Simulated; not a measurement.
# S12P4Tl4, a composed functional: a self-consistent calculation at fixed positions

Program: an electronic-structure code (development build), plane waves with its own PAW datasets. The cell is a crystal's, with a point defect. It was generated, and needn't be a real material. It carries a charge of +1 e.

## Input

Lengths are in Å, energies in eV and positions fractional. Keys for the starting density, mixing and convergence are left out.

```yaml
crystal:
  lattice:
    - [-3.959066, 3.406929, 4.555661]
    - [3.927203, -3.440062, 4.552957]
    - [7.790712, 6.737013, -0.053341]
  atoms:
    - { symbol: S, position: [0.086574, 0.896945, 0.395022] }
    - { symbol: S, position: [0.593563, 0.407046, 0.897631] }
    - { symbol: S, position: [0.412174, 0.608539, 0.100561] }
    - { symbol: S, position: [0.894478, 0.100128, 0.600604] }
    - { symbol: P, position: [0.33649, 0.336105, 0.996641] }
    - { symbol: P, position: [0.839372, 0.832127, 0.496331] }
    - { symbol: P, position: [0.162857, 0.164797, 0.507862] }
    - { symbol: P, position: [0.660343, 0.664966, 0.998054] }
    - { symbol: Tl, position: [0.134002, 0.878954, 0.87042] }
    - { symbol: Tl, position: [0.637934, 0.360185, 0.365558] }
    - { symbol: Tl, position: [0.368586, 0.623326, 0.63738] }
    - { symbol: S, position: [0.868252, 0.144522, 0.130386] }
    - { symbol: S, position: [0.339989, 0.09255, 0.11291] }
    - { symbol: S, position: [0.839546, 0.599419, 0.621276] }
    - { symbol: S, position: [0.101778, 0.33825, 0.877271] }
    - { symbol: S, position: [0.603007, 0.850428, 0.373474] }
    - { symbol: S, position: [0.153113, 0.408428, 0.372251] }
    - { symbol: S, position: [0.661236, 0.903758, 0.882022] }
    - { symbol: S, position: [0.388064, 0.14827, 0.634519] }
    - { symbol: Tl, position: [0.901835, 0.661544, 0.119457] }
kpoints:
  mp_grid: { grid: [3, 3, 2], shift: [0.5, 0.5, 0.0] }
magnetization:
  spin_polarized: false
scf:
  occupations: { method: methfessel_paxton, width: 0.1053 }
  lower_state_search: "off"
hamiltonian:
  pseudopotentials: { kind: paw }
  xc: { exchange: { slater: 0.65, rpbe: 0.35 }, correlation: lda }
total_charge: 1
basis:
  ecutwfc: 420
```

## Result

- Free energy: -58788.4779 eV per cell, -2939.4239 eV per atom (its zero depends on the PAW datasets)
- Energy extrapolated to zero smearing: -58788.4753 eV per cell
- Valence electrons: 143
- k-points at the start of the run: 10
- Spin: not polarised

Electrons near each atom are the smooth valence density's integral over a sphere (radii in Å: S 1.32, P 1.39, Tl 1.40). The spheres may overlap, only waves up to 11 Å⁻¹ are summed, and the values aren't ionic charges.

| Atom | Electrons |
|---|---|
| S 1 | 5.40 |
| S 2 | 5.44 |
| S 3 | 5.42 |
| S 4 | 5.39 |
| P 5 | 5.60 |
| P 6 | 5.64 |
| P 7 | 5.35 |
| P 8 | 6.13 |
| Tl 9 | 11.13 |
| Tl 10 | 11.11 |
| Tl 11 | 11.11 |
| S 12 | 4.80 |
| S 13 | 5.37 |
| S 14 | 5.44 |
| S 15 | 5.45 |
| S 16 | 5.41 |
| S 17 | 5.25 |
| S 18 | 5.41 |
| S 19 | 5.46 |
| Tl 20 | 11.61 |

Long-wave Fourier components of the smooth valence density, as the integral over the cell of the density times exp(-iG·r), in electrons:

| h k l | d, Å | Re | Im |
|---|---|---|---|
| 0 0 1 | 10.194 | 1.86 | 0.84 |
| 0 1 0 | 6.837 | -6.45 | 8.90 |
| 1 0 0 | 6.831 | 1.34 | -0.35 |
| 1 0 -1 | 5.962 | -11.5 | -0.25 |
| 0 1 1 | 5.920 | -6.85 | 11.4 |
| 0 1 -1 | 5.464 | 4.82 | 1.68 |
| 1 0 1 | 5.425 | 16.3 | -2.66 |
| 1 -1 0 | 5.169 | 18.4 | -10.7 |
| 0 0 2 | 5.097 | 16.3 | 0.33 |
| 1 -1 -1 | 4.900 | 9.02 | -9.71 |
| 1 1 0 | 4.554 | 7.32 | 1.29 |
| 1 -1 1 | 4.366 | -5.63 | -5.68 |
| 1 0 -2 | 4.300 | 2.75 | 1.70 |
| 0 1 2 | 4.267 | 9.33 | 7.62 |

This state isn't known to be the ground state.
